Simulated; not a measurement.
# Cd4Sb3Cs, r2SCAN with spin-orbit coupling: a self-consistent calculation at fixed positions

Program: an electronic-structure code (development build), plane waves with its own PAW datasets. The cell is a known structure type with other elements put in, then strained and with its atoms displaced. It was generated, and needn't be a real material.

## Input

Lengths are in Å, energies in eV and positions fractional. Keys for the starting density, mixing and convergence are left out.

```yaml
crystal:
  lattice:
    - [2.322189, 4.106218, -0.06519]
    - [-2.296768, 4.091541, -0.00606]
    - [-0.166766, -2.842707, 12.189472]
  atoms:
    - { symbol: Cd, position: [0.060091, 0.079497, 0.248555] }
    - { symbol: Cd, position: [0.892792, 0.929902, 0.740407] }
    - { symbol: Cd, position: [0.320485, 0.278224, 0.909954] }
    - { symbol: Cd, position: [0.711438, 0.691598, 0.094887] }
    - { symbol: Sb, position: [0.210879, 0.224734, 0.690898] }
    - { symbol: Sb, position: [0.770575, 0.768724, 0.325044] }
    - { symbol: Sb, position: [0.038965, 0.996798, 0.015929] }
    - { symbol: Cs, position: [0.495108, 0.514892, 0.505355] }
kpoints:
  mp_grid: { grid: [5, 5, 2], shift: [0.0, 0.5, 0.5] }
magnetization:
  noncollinear: true
  spin_orbit: true
scf:
  occupations: { method: fermi_dirac }
hamiltonian:
  pseudopotentials: { kind: paw_fr }
  xc: r2scan
basis:
  ecutwfc: 500
```

## Result

- Free energy: -58179.8128 eV per cell, -7272.4766 eV per atom (its zero depends on the PAW datasets)
- Energy extrapolated to zero smearing: -58179.7993 eV per cell
- Valence electrons: 134
- k-points at the start of the run: 25
- Spin: spinor wavefunctions, with every site's spin moment under 0.01 μB

Electrons near each atom are the smooth valence density's integral over a sphere (radii in Å: Cd 1.40, Sb 1.40, Cs 1.40). The spheres may overlap, only waves up to 11 Å⁻¹ are summed, and the values aren't ionic charges.

| Atom | Electrons |
|---|---|
| Cd 1 | 18.78 |
| Cd 2 | 18.79 |
| Cd 3 | 18.74 |
| Cd 4 | 18.77 |
| Sb 5 | 13.32 |
| Sb 6 | 13.24 |
| Sb 7 | 13.26 |
| Cs 8 | 6.75 |

Long-wave Fourier components of the smooth valence density, as its integral over the cell times exp(-iG·r), in electrons:

| h k l | d, Å | Re | Im |
|---|---|---|---|
| 0 0 1 | 12.161 | 25.7 | -1.13 |
| 0 0 2 | 6.081 | -19.4 | -4.15 |
| 1 1 -1 | 4.081 | 22.7 | 1.11 |
| 0 0 3 | 4.054 | 23.6 | -5.38 |
| 1 0 0 | 3.995 | 26.4 | 2.51 |
| 0 1 0 | 3.995 | 28.8 | -0.91 |
| 1 1 0 | 3.984 | -14.0 | -2.20 |
| 1 0 -1 | 3.964 | -15.7 | 0.27 |
| 0 1 -1 | 3.908 | -15.4 | -3.86 |
| 1 1 -2 | 3.763 | 21.2 | 2.31 |
| 0 1 1 | 3.692 | 26.9 | -1.25 |
| 1 0 1 | 3.647 | 22.3 | -7.05 |
| 1 0 -2 | 3.578 | -37.7 | 1.10 |
| 1 1 1 | 3.547 | -35.3 | -5.73 |

This state isn't known to be the ground state.
